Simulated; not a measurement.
# Al4TbGe2Ni, r2SCAN: a self-consistent calculation at fixed positions

Program: an electronic-structure code (development build), plane waves with its own PAW datasets. The cell is a crystal's, with a point defect. It was generated, and needn't be a real material.

## Input

Lengths are in Å, energies in eV and positions fractional. Keys for the starting density, mixing and convergence are left out.

```yaml
crystal:
  lattice:
    - [-0.03727, 4.122643, -0.11109]
    - [4.255574, -0.03727, 0.020675]
    - [2.060788, 2.302552, -10.046656]
  atoms:
    - { symbol: Al, position: [0.09333, 0.558654, 0.851161] }
    - { symbol: Al, position: [0.546501, 0.032154, 0.865978] }
    - { symbol: Al, position: [0.909452, 0.443459, 0.14023] }
    - { symbol: Al, position: [0.44695, 0.967092, 0.116515] }
    - { symbol: Tb, position: [0.204985, 0.125713, 0.627863] }
    - { symbol: Ge, position: [0.354041, 0.37471, 0.32126] }
    - { symbol: Ge, position: [0.686091, 0.720975, 0.662523] }
    - { symbol: Ni, position: [0.991087, 0.972579, 0.012455] }
kpoints:
  mp_grid: { grid: [5, 4, 2], shift: [0.0, 0.5, 0.0] }
magnetization:
  spin_polarized: false
scf:
  occupations: { method: fermi_dirac }
  lower_state_search: standard
hamiltonian:
  pseudopotentials: { kind: paw }
  xc: r2scan
basis:
  ecutwfc: 500
```

## Result

- Free energy: -26565.6033 eV per cell, -3320.7004 eV per atom (its zero depends on the PAW datasets)
- Energy extrapolated to zero smearing: -26565.5181 eV per cell
- Valence electrons: 77
- k-points at the start of the run: 20
- Spin: not polarised

Electrons near each atom are the smooth valence density's integral over a sphere (radii in Å: Al 1.40, Tb 1.40, Ge 1.40, Ni 1.38). The spheres may overlap, only waves up to 11 Å⁻¹ are summed, and the values aren't ionic charges.

| Atom | Electrons |
|---|---|
| Al 1 | 2.02 |
| Al 2 | 2.18 |
| Al 3 | 2.06 |
| Al 4 | 2.19 |
| Tb 5 | 16.92 |
| Ge 6 | 12.72 |
| Ge 7 | 13.09 |
| Ni 8 | 18.06 |

Long-wave Fourier components of the smooth valence density, as its integral over the cell times exp(-iG·r), in electrons:

| h k l | d, Å | Re | Im |
|---|---|---|---|
| 0 0 1 | 9.991 | -0.97 | 11.1 |
| 0 0 2 | 4.995 | 1.61 | -19.2 |
| 0 1 0 | 4.169 | 15.5 | -4.15 |
| 0 1 1 | 4.154 | 3.55 | 18.8 |
| 1 0 1 | 4.076 | 11.0 | 12.5 |
| 1 0 0 | 3.992 | 7.88 | -11.0 |
| 0 1 -1 | 3.600 | 21.7 | -4.01 |
| 1 0 2 | 3.588 | 23.3 | -5.19 |
| 0 1 2 | 3.571 | 26.1 | -12.7 |
| 1 0 -1 | 3.423 | 22.9 | 4.18 |
| 0 0 3 | 3.330 | 41.4 | 7.60 |
| 1 -1 0 | 2.985 | 40.9 | -3.76 |
| 1 0 3 | 2.947 | 14.5 | -8.60 |
| 1 1 1 | 2.934 | 40.5 | -2.16 |

This state isn't known to be the ground state.
